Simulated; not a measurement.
# Ag3BN3Sn, r2SCAN: a self-consistent calculation at fixed positions

Program: an electronic-structure code (development build), plane waves with its own PAW datasets. The cell is a crystal's, with a point defect. It was generated, and needn't be a real material.

## Input

Lengths are in Å, energies in eV and positions fractional. Keys for the starting density, mixing and convergence are left out.

```yaml
crystal:
  lattice:
    - [5.385275, 3.224367, 1.351027]
    - [-5.25616, 3.065472, 1.187309]
    - [-0.07305, -6.229535, 1.116663]
  atoms:
    - { symbol: Ag, position: [0.535402, 0.540533, 0.036639] }
    - { symbol: Ag, position: [0.978525, 0.466594, 0.471209] }
    - { symbol: Ag, position: [0.496033, 0.992856, 0.502683] }
    - { symbol: B, position: [0.010935, 0.019083, 0.014114] }
    - { symbol: "N", position: [0.865659, 0.135625, 0.985316] }
    - { symbol: "N", position: [0.00508, 0.865526, 0.131689] }
    - { symbol: "N", position: [0.113666, 0.975282, 0.853341] }
    - { symbol: Sn, position: [0.585889, 0.482758, 0.484549] }
kpoints:
  mp_grid: { grid: [5, 5, 5], shift: [0.0, 0.5, 0.5] }
magnetization:
  spin_polarized: false
scf:
  occupations: { method: gaussian, width: 0.1526 }
  lower_state_search: "off"
hamiltonian:
  pseudopotentials: { kind: paw }
  xc: r2scan
total_charge: 2
basis:
  ecutwfc: 500
```

## Result

- Free energy: -30173.0820 eV per cell, -3771.6352 eV per atom (its zero depends on the PAW datasets)
- Energy extrapolated to zero smearing: -30173.0571 eV per cell
- Valence electrons: 87
- k-points at the start of the run: 63
- Spin: not polarised

Electrons near each atom are the smooth valence density's integral over a sphere (radii in Å: Ag 1.40, B 1.15, N 1.02, Sn 1.40). The spheres may overlap, only waves up to 11 Å⁻¹ are summed, and the values aren't ionic charges.

| Atom | Electrons |
|---|---|
| Ag 1 | 17.67 |
| Ag 2 | 17.78 |
| Ag 3 | 17.75 |
| B 4 | 5.36 |
| N 5 | 4.81 |
| N 6 | 4.80 |
| N 7 | 5.07 |
| Sn 8 | 12.81 |

Long-wave Fourier components of the smooth valence density, as its integral over the cell times exp(-iG·r), in electrons:

| h k l | d, Å | Re | Im |
|---|---|---|---|
| 1 0 -1 | 5.454 | 0.99 | -3.60 |
| 0 1 -1 | 5.319 | 2.45 | -2.37 |
| 1 -1 0 | 5.317 | 0.00 | -7.04 |
| 1 0 0 | 3.453 | -10.5 | 9.30 |
| 0 1 0 | 3.380 | -11.5 | 0.60 |
| 0 0 1 | 3.366 | -12.5 | -5.71 |
| 1 1 -2 | 3.123 | -6.57 | -7.07 |
| 2 -1 -1 | 3.122 | -11.3 | -10.3 |
| 1 -2 1 | 3.045 | -7.30 | -5.95 |
| 1 1 -1 | 2.926 | 34.3 | 3.53 |
| 1 -1 1 | 2.867 | 33.0 | 2.60 |
| 1 -1 -1 | 2.822 | 33.3 | 5.27 |
| 2 0 -2 | 2.727 | 35.5 | -0.34 |
| 0 2 -2 | 2.659 | 39.0 | -4.89 |

This state isn't known to be the ground state.
